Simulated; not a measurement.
# Sn2O4Yb4P4, PBE: a self-consistent calculation at fixed positions

Program: an electronic-structure code (development build), plane waves with its own PAW datasets. The cell is a stack of two films. It was generated, and needn't be a real material.

## Input

Lengths are in Å, energies in eV and positions fractional. Keys for the starting density, mixing and convergence are left out.

```yaml
crystal:
  lattice:
    - [3.549671, -0.034469, -0.004553]
    - [0.041988, -4.249023, -0.064208]
    - [-0.021146, 0.244812, 16.172647]
  atoms:
    - { symbol: Sn, position: [0.059703, 0.421127, 0.117061] }
    - { symbol: Sn, position: [0.557497, 0.910847, 0.254158] }
    - { symbol: O, position: [0.062675, 0.71127, 0.199572] }
    - { symbol: O, position: [0.576748, 0.218074, 0.168175] }
    - { symbol: O, position: [0.073485, 0.111298, 0.02797] }
    - { symbol: O, position: [0.572924, 0.60295, 0.059739] }
    - { symbol: Yb, position: [0.090485, 0.617261, 0.397382] }
    - { symbol: Yb, position: [0.590576, 0.114949, 0.56999] }
    - { symbol: Yb, position: [0.095063, 0.622915, 0.738495] }
    - { symbol: Yb, position: [0.597939, 0.11221, 0.903182] }
    - { symbol: P, position: [0.582926, 0.111634, 0.400873] }
    - { symbol: P, position: [0.099093, 0.621552, 0.567585] }
    - { symbol: P, position: [0.598631, 0.116388, 0.737288] }
    - { symbol: P, position: [0.089356, 0.618835, 0.907606] }
kpoints:
  mp_grid: { grid: [5, 4, 2], shift: [0.5, 0.5, 0.0] }
magnetization:
  spin_polarized: false
scf:
  occupations: { method: fermi_dirac }
  lower_state_search: "off"
hamiltonian:
  pseudopotentials: { kind: paw }
  xc: pbe
basis:
  ecutwfc: 420
```

## Result

- Free energy: -72523.8072 eV per cell, -5180.2719 eV per atom (its zero depends on the PAW datasets)
- Energy extrapolated to zero smearing: -72523.5225 eV per cell
- Valence electrons: 168
- k-points at the start of the run: 20
- Spin: not polarised

Electrons near each atom are the smooth valence density's integral over a sphere (radii in Å: Sn 1.40, O 0.95, Yb 1.40, P 1.39). The spheres may overlap, only waves up to 11 Å⁻¹ are summed, and the values aren't ionic charges.

| Atom | Electrons |
|---|---|
| Sn 1 | 13.08 |
| Sn 2 | 12.55 |
| O 3 | 5.84 |
| O 4 | 5.76 |
| O 5 | 5.57 |
| O 6 | 5.53 |
| Yb 7 | 22.17 |
| Yb 8 | 22.15 |
| Yb 9 | 22.14 |
| Yb 10 | 22.05 |
| P 11 | 4.69 |
| P 12 | 4.63 |
| P 13 | 4.66 |
| P 14 | 4.38 |

Long-wave Fourier components of the smooth valence density, as its integral over the cell times exp(-iG·r), in electrons:

| h k l | d, Å | Re | Im |
|---|---|---|---|
| 0 0 1 | 16.167 | -1.26 | 2.70 |
| 0 0 2 | 8.084 | -1.41 | -0.11 |
| 0 0 3 | 5.389 | -6.89 | -1.93 |
| 0 1 0 | 4.247 | 0.64 | 1.67 |
| 0 1 -1 | 4.138 | -6.00 | -20.1 |
| 0 1 1 | 4.077 | 11.8 | -6.85 |
| 0 0 4 | 4.042 | -14.3 | 8.83 |
| 0 1 -2 | 3.807 | 24.2 | -28.4 |
| 0 1 2 | 3.714 | -0.36 | -23.1 |
| 1 0 0 | 3.549 | 0.04 | 0.54 |
| 1 0 -1 | 3.468 | -0.28 | 9.77 |
| 1 0 1 | 3.465 | -7.32 | 0.62 |
| 0 1 -3 | 3.386 | -35.0 | -44.7 |
| 0 1 3 | 3.288 | 24.0 | 70.4 |

This state isn't known to be the ground state.
